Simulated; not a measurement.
# Mn4Y2, a composed functional: a self-consistent calculation at fixed positions

Program: an electronic-structure code (development build), plane waves with its own PAW datasets. The cell is strained, with displaced atoms. It was generated, and needn't be a real material.

## Input

Lengths are in Å, energies in eV and positions fractional. Keys for the starting density, mixing and convergence are left out.

```yaml
crystal:
  lattice:
    - [-0.051361, 3.799622, 3.859664]
    - [3.925436, -0.025396, 3.833698]
    - [3.893248, 3.741469, 0.006792]
  atoms:
    - { symbol: Mn, position: [0.644544, 0.607961, 0.63249] }
    - { symbol: Mn, position: [0.111151, 0.629223, 0.630483] }
    - { symbol: Mn, position: [0.615352, 0.628884, 0.135955] }
    - { symbol: Mn, position: [0.641357, 0.150523, 0.608399] }
    - { symbol: "Y", position: [0.008309, 0.977906, 2.8e-05] }
    - { symbol: "Y", position: [0.238066, 0.271375, 0.246769] }
kpoints:
  mp_grid: { grid: [2, 2, 2], shift: [0, 0, 0] }
magnetization:
  spin_polarized: false
scf:
  occupations: { method: fermi_dirac, width: 0.0166 }
hamiltonian:
  pseudopotentials: { kind: paw }
  xc: { preset: r2scan0, exx: 0.069 }
basis:
  ecutwfc: 500
```

## Result

The hybrid ran on the mesh above. Its free energy and density were then corrected to a 4×4×4 mesh, by adding the change that an r2SCAN run showed between the two meshes.

- Free energy: -23325.9653 eV per cell, -3887.6609 eV per atom (its zero depends on the PAW datasets)
- Valence electrons: 82
- k-points at the start of the run: 8
- Spin: not polarised

Electrons near each atom are the smooth valence density's integral over a sphere (radii in Å: Mn 1.40, Y 1.40). The spheres may overlap, only waves up to 11 Å⁻¹ are summed, and the values aren't ionic charges.

| Atom | Electrons |
|---|---|
| Mn 1 | 14.37 |
| Mn 2 | 14.35 |
| Mn 3 | 14.35 |
| Mn 4 | 14.35 |
| Y 5 | 8.86 |
| Y 6 | 8.87 |

Long-wave Fourier components of the smooth valence density, as its integral over the cell times exp(-iG·r), in electrons:

| h k l | d, Å | Re | Im |
|---|---|---|---|
| 1 0 0 | 4.500 | -7.36 | 12.0 |
| 0 1 0 | 4.460 | -13.3 | 9.52 |
| 1 1 1 | 4.422 | -10.8 | -8.60 |
| 0 0 1 | 4.410 | -10.9 | 9.39 |
| 0 1 1 | 3.934 | 1.76 | 1.69 |
| 1 1 0 | 3.843 | 2.61 | 0.56 |
| 1 0 1 | 3.783 | -2.48 | -0.84 |
| 1 -1 0 | 2.757 | 8.90 | -3.04 |
| 1 0 -1 | 2.756 | 9.26 | -5.23 |
| 1 2 1 | 2.743 | 9.64 | 2.34 |
| 2 1 1 | 2.707 | 8.97 | -1.23 |
| 1 1 2 | 2.698 | 9.14 | 1.75 |
| 0 1 -1 | 2.684 | 9.14 | 3.56 |
| 1 -1 -1 | 2.378 | 12.7 | 18.1 |

This state isn't known to be the ground state.
